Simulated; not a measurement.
# Ge4Cl4Te4, r2SCAN: a self-consistent calculation at fixed positions

Program: an electronic-structure code (development build), plane waves with its own PAW datasets. The cell is a known structure type with other elements put in, then strained and with its atoms displaced. It was generated, and needn't be a real material.

## Input

Lengths are in Å, energies in eV and positions fractional. Keys for the starting density, mixing and convergence are left out.

```yaml
crystal:
  lattice:
    - [5.823461, 0.005582, -0.034942]
    - [0.013798, 14.220771, 0.074997]
    - [-0.024373, 0.021163, 3.992277]
  atoms:
    - { symbol: Ge, position: [0.0441, 0.307588, 0.938865] }
    - { symbol: Ge, position: [0.982196, 0.699606, 0.975842] }
    - { symbol: Ge, position: [0.519129, 0.182346, 0.525671] }
    - { symbol: Ge, position: [0.465256, 0.816217, 0.563913] }
    - { symbol: Cl, position: [0.311652, 0.435453, 0.024397] }
    - { symbol: Cl, position: [0.729703, 0.549442, 0.006527] }
    - { symbol: Cl, position: [0.770581, 0.069591, 0.506656] }
    - { symbol: Cl, position: [0.278801, 0.925071, 0.520069] }
    - { symbol: Te, position: [0.249728, 0.158485, 0.038154] }
    - { symbol: Te, position: [0.795059, 0.839946, 0.979824] }
    - { symbol: Te, position: [0.71159, 0.345244, 0.508331] }
    - { symbol: Te, position: [0.2384, 0.669774, 0.430221] }
kpoints:
  mp_grid: { grid: [3, 2, 5], shift: [0.0, 0.5, 0.0] }
magnetization:
  spin_polarized: false
scf:
  occupations: { method: fermi_dirac }
  lower_state_search: "off"
hamiltonian:
  pseudopotentials: { kind: paw }
  xc: r2scan
basis:
  ecutwfc: 500
```

## Result

- Free energy: -49524.3088 eV per cell, -4127.0257 eV per atom (its zero depends on the PAW datasets)
- Energy extrapolated to zero smearing: -49524.2062 eV per cell
- Valence electrons: 148
- k-points at the start of the run: 15
- Spin: not polarised

Electrons near each atom are the smooth valence density's integral over a sphere (radii in Å: Ge 1.40, Cl 1.28, Te 1.40). The spheres may overlap, only waves up to 11 Å⁻¹ are summed, and the values aren't ionic charges.

| Atom | Electrons |
|---|---|
| Ge 1 | 12.88 |
| Ge 2 | 13.29 |
| Ge 3 | 13.18 |
| Ge 4 | 13.57 |
| Cl 5 | 6.16 |
| Cl 6 | 6.14 |
| Cl 7 | 6.26 |
| Cl 8 | 6.50 |
| Te 9 | 14.29 |
| Te 10 | 14.32 |
| Te 11 | 14.08 |
| Te 12 | 14.25 |

Long-wave Fourier components of the smooth valence density, as its integral over the cell times exp(-iG·r), in electrons:

| h k l | d, Å | Re | Im |
|---|---|---|---|
| 0 1 0 | 14.220 | 1.97 | 0.71 |
| 0 2 0 | 7.110 | -44.7 | 2.94 |
| 1 0 0 | 5.823 | -1.83 | -3.48 |
| 1 1 0 | 5.393 | -11.1 | 5.75 |
| 1 -1 0 | 5.385 | -12.5 | -8.44 |
| 0 3 0 | 4.740 | -5.46 | -6.16 |
| 1 2 0 | 4.510 | -28.3 | 3.64 |
| 1 -2 0 | 4.501 | 17.7 | 7.32 |
| 0 0 1 | 3.992 | 0.94 | 6.09 |
| 0 1 1 | 3.854 | -8.19 | 4.77 |
| 0 1 -1 | 3.833 | -9.69 | -1.77 |
| 1 3 0 | 3.680 | 34.2 | -1.98 |
| 1 -3 0 | 3.672 | 33.0 | -1.01 |
| 0 4 0 | 3.555 | -24.9 | 1.47 |

This state isn't known to be the ground state.
